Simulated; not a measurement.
# Tl8Sm2La2, r2SCAN: a self-consistent calculation at fixed positions

Program: an electronic-structure code (development build), plane waves with its own PAW datasets. The cell is a known structure type with other elements put in, at an estimated volume. It was generated, and needn't be a real material.

## Input

Lengths are in Å, energies in eV and positions fractional. Keys for the starting density, mixing and convergence are left out.

```yaml
crystal:
  lattice:
    - [-1.515069, 0.0, 7.785609]
    - [6.848228, 0.0, 0.0]
    - [2.66658, 6.820919, 3.892804]
  atoms:
    - { symbol: Tl, position: [0.86823, 0.63283, 0.87414] }
    - { symbol: Tl, position: [0.25763, 0.99303, 0.87414] }
    - { symbol: Tl, position: [0.13177, 0.36717, 0.12586] }
    - { symbol: Tl, position: [0.74237, 0.00697, 0.12586] }
    - { symbol: Sm, position: [0.86491, 0.61491, 0.27018] }
    - { symbol: Sm, position: [0.13509, 0.38509, 0.72982] }
    - { symbol: La, position: [0.50078, 0.75078, 0.99844] }
    - { symbol: La, position: [0.49922, 0.24922, 0.00156] }
    - { symbol: Tl, position: [0.44406, 0.3537, 0.35554] }
    - { symbol: Tl, position: [0.2004, 0.79076, 0.35554] }
    - { symbol: Tl, position: [0.55594, 0.6463, 0.64446] }
    - { symbol: Tl, position: [0.7996, 0.20924, 0.64446] }
kpoints:
  mp_grid: { grid: [3, 3, 3], shift: [0.5, 0.5, 0.5] }
magnetization:
  spin_polarized: false
scf:
  occupations: { method: fermi_dirac }
  lower_state_search: standard
hamiltonian:
  pseudopotentials: { kind: paw }
  xc: r2scan
basis:
  ecutwfc: 500
```

## Result

- Free energy: -120703.6091 eV per cell, -10058.6341 eV per atom (its zero depends on the PAW datasets)
- Energy extrapolated to zero smearing: -120703.3888 eV per cell
- Valence electrons: 158
- k-points at the start of the run: 10
- Spin: not polarised

Electrons near each atom are the smooth valence density's integral over a sphere (radii in Å: Tl 1.40, Sm 1.40, La 1.40). The spheres may overlap, only waves up to 11 Å⁻¹ are summed, and the values aren't ionic charges.

| Atom | Electrons |
|---|---|
| Tl 1 | 11.40 |
| Tl 2 | 11.40 |
| Tl 3 | 11.40 |
| Tl 4 | 11.40 |
| Sm 5 | 13.76 |
| Sm 6 | 13.76 |
| La 7 | 8.44 |
| La 8 | 8.44 |
| Tl 9 | 11.37 |
| Tl 10 | 11.37 |
| Tl 11 | 11.37 |
| Tl 12 | 11.37 |

Long-wave Fourier components of the smooth valence density, as its integral over the cell times exp(-iG·r), in electrons:

| h k l | d, Å | Re | Im |
|---|---|---|---|
| 0 0 1 | 6.821 | 18.1 | 0.00 |
| 1 0 0 | 6.762 | 0.64 | 0.00 |
| 1 0 1 | 6.762 | 0.64 | 0.00 |
| 0 1 0 | 6.030 | -20.4 | 0.00 |
| 0 1 1 | 6.030 | 20.4 | 0.00 |
| 1 -1 1 | 4.351 | -12.0 | 0.00 |
| 1 -1 -1 | 4.351 | 12.0 | 0.00 |
| 1 0 2 | 3.927 | -0.22 | 0.00 |
| 1 0 -1 | 3.927 | -0.22 | 0.00 |
| 2 0 1 | 3.893 | 7.40 | 0.00 |
| 1 1 0 | 3.851 | -16.2 | 0.00 |
| 1 1 2 | 3.851 | 16.2 | 0.00 |
| 0 1 2 | 3.766 | -3.19 | 0.00 |
| 0 1 -1 | 3.766 | 3.19 | 0.00 |

This state isn't known to be the ground state.
